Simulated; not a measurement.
# Ag3Sm, HSE06: a self-consistent calculation at fixed positions

Program: an electronic-structure code (development build), plane waves with its own PAW datasets. The cell is a known structure type with other elements put in, at an estimated volume. It was generated, and needn't be a real material.

## Input

Lengths are in Å, energies in eV and positions fractional. Keys for the starting density, mixing and convergence are left out.

```yaml
crystal:
  lattice:
    - [4.424897, 0.0, 0.0]
    - [0.0, 4.424897, 0.0]
    - [0.0, 0.0, 4.316557]
  atoms:
    - { symbol: Ag, position: [0.0, 0.5, 0.5] }
    - { symbol: Ag, position: [0.5, 0.0, 0.5] }
    - { symbol: Ag, position: [0.5, 0.5, 0.0] }
    - { symbol: Sm, position: [0.0, 0.0, 0.0] }
kpoints:
  mp_grid: { grid: [2, 2, 3], shift: [0, 0, 0] }
magnetization:
  spin_polarized: false
scf:
  occupations: { method: fermi_dirac }
hamiltonian:
  pseudopotentials: { kind: paw }
  xc: hse06
basis:
  ecutwfc: 420
```

## Result

The hybrid ran on the mesh above. Its free energy and density were then corrected to a 4×4×4 mesh, by adding the change that a PBE run showed between the two meshes.

- Free energy: -31022.3865 eV per cell, -7755.5966 eV per atom (its zero depends on the PAW datasets)
- Valence electrons: 73
- Spin: not polarised

Electrons near each atom are the smooth valence density's integral over a sphere (radii in Å: Ag 1.40, Sm 1.40). The spheres may overlap, only waves up to 11 Å⁻¹ are summed, and the values aren't ionic charges.

| Atom | Electrons |
|---|---|
| Ag 1 | 18.10 |
| Ag 2 | 18.09 |
| Ag 3 | 18.08 |
| Sm 4 | 13.80 |

Long-wave Fourier components of the smooth valence density, as its integral over the cell times exp(-iG·r), in electrons:

| h k l | d, Å | Re | Im |
|---|---|---|---|
| 0 1 0 | 4.425 | -4.04 | 0.00 |
| 1 0 0 | 4.425 | -4.04 | 0.00 |
| 0 0 1 | 4.317 | -3.98 | 0.00 |
| 1 1 0 | 3.129 | -3.94 | 0.00 |
| 1 -1 0 | 3.129 | -3.94 | 0.00 |
| 0 1 1 | 3.090 | -3.87 | 0.00 |
| 0 1 -1 | 3.090 | -3.87 | 0.00 |
| 1 0 1 | 3.090 | -3.87 | 0.00 |
| 1 0 -1 | 3.090 | -3.87 | 0.00 |
| 1 1 1 | 2.533 | 40.3 | 0.00 |
| 1 1 -1 | 2.533 | 40.3 | 0.00 |
| 1 -1 1 | 2.533 | 40.3 | 0.00 |
| 1 -1 -1 | 2.533 | 40.3 | 0.00 |
| 0 2 0 | 2.212 | 34.7 | 0.00 |

A later search on this cell and these settings reached a lower state, so the state above isn't the ground state.
